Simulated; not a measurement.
# Rh4Ti4As4, r2SCAN: a self-consistent calculation at fixed positions

Program: an electronic-structure code (development build), plane waves with its own PAW datasets. The cell is strained, with displaced atoms. It was generated, and needn't be a real material.

## Input

Lengths are in Å, energies in eV and positions fractional. Keys for the starting density, mixing and convergence are left out.

```yaml
crystal:
  lattice:
    - [6.465152, -0.053955, 0.089065]
    - [-0.032506, 3.972708, 0.084149]
    - [0.103886, 0.162918, 7.59395]
  atoms:
    - { symbol: Rh, position: [0.857052, 0.293791, 0.059203] }
    - { symbol: Rh, position: [0.655604, 0.813284, 0.546655] }
    - { symbol: Rh, position: [0.362996, 0.203384, 0.434373] }
    - { symbol: Rh, position: [0.165568, 0.8191, 0.944457] }
    - { symbol: Ti, position: [0.006717, 0.266479, 0.670498] }
    - { symbol: Ti, position: [0.516686, 0.737472, 0.192153] }
    - { symbol: Ti, position: [0.465745, 0.224813, 0.830756] }
    - { symbol: Ti, position: [0.00554, 0.749675, 0.284946] }
    - { symbol: As, position: [0.273144, 0.226883, 0.114373] }
    - { symbol: As, position: [0.210219, 0.708199, 0.621836] }
    - { symbol: As, position: [0.768311, 0.247889, 0.373501] }
    - { symbol: As, position: [0.733914, 0.802978, 0.864426] }
kpoints:
  mp_grid: { grid: [3, 5, 3], shift: [0.5, 0.5, 0.5] }
magnetization:
  spin_polarized: false
scf:
  occupations: { method: gaussian, width: 0.0823 }
  lower_state_search: "off"
hamiltonian:
  pseudopotentials: { kind: paw }
  xc: r2scan
basis:
  ecutwfc: 500
```

## Result

- Free energy: -55144.9790 eV per cell, -4595.4149 eV per atom (its zero depends on the PAW datasets)
- Energy extrapolated to zero smearing: -55144.9753 eV per cell
- Valence electrons: 176
- k-points at the start of the run: 23
- Spin: not polarised

Electrons near each atom are the smooth valence density's integral over a sphere (radii in Å: Rh 1.40, Ti 1.40, As 1.40). The spheres may overlap, only waves up to 11 Å⁻¹ are summed, and the values aren't ionic charges.

| Atom | Electrons |
|---|---|
| Rh 1 | 16.38 |
| Rh 2 | 16.51 |
| Rh 3 | 16.39 |
| Rh 4 | 16.57 |
| Ti 5 | 11.00 |
| Ti 6 | 10.76 |
| Ti 7 | 10.86 |
| Ti 8 | 10.80 |
| As 9 | 14.69 |
| As 10 | 14.54 |
| As 11 | 14.67 |
| As 12 | 14.36 |

Long-wave Fourier components of the smooth valence density, as the integral over the cell of the density times exp(-iG·r), in electrons:

| h k l | d, Å | Re | Im |
|---|---|---|---|
| 0 0 1 | 7.587 | 1.40 | -2.81 |
| 1 0 0 | 6.463 | 0.61 | -1.69 |
| 1 0 1 | 4.989 | 13.9 | -2.23 |
| 1 0 -1 | 4.853 | 7.64 | -5.85 |
| 0 1 0 | 3.970 | 13.2 | -1.99 |
| 0 0 2 | 3.793 | 15.3 | -0.14 |
| 0 1 1 | 3.581 | -16.3 | 2.74 |
| 0 1 -1 | 3.457 | 16.9 | -4.33 |
| 1 -1 0 | 3.409 | -5.10 | -2.35 |
| 1 1 0 | 3.357 | -9.01 | 0.27 |
| 1 0 2 | 3.312 | -18.0 | -10.4 |
| 1 0 -2 | 3.232 | 13.5 | 6.93 |
| 2 0 0 | 3.231 | -24.2 | 0.57 |
| 1 -1 -1 | 3.136 | 9.07 | -8.93 |

This state isn't known to be the ground state.
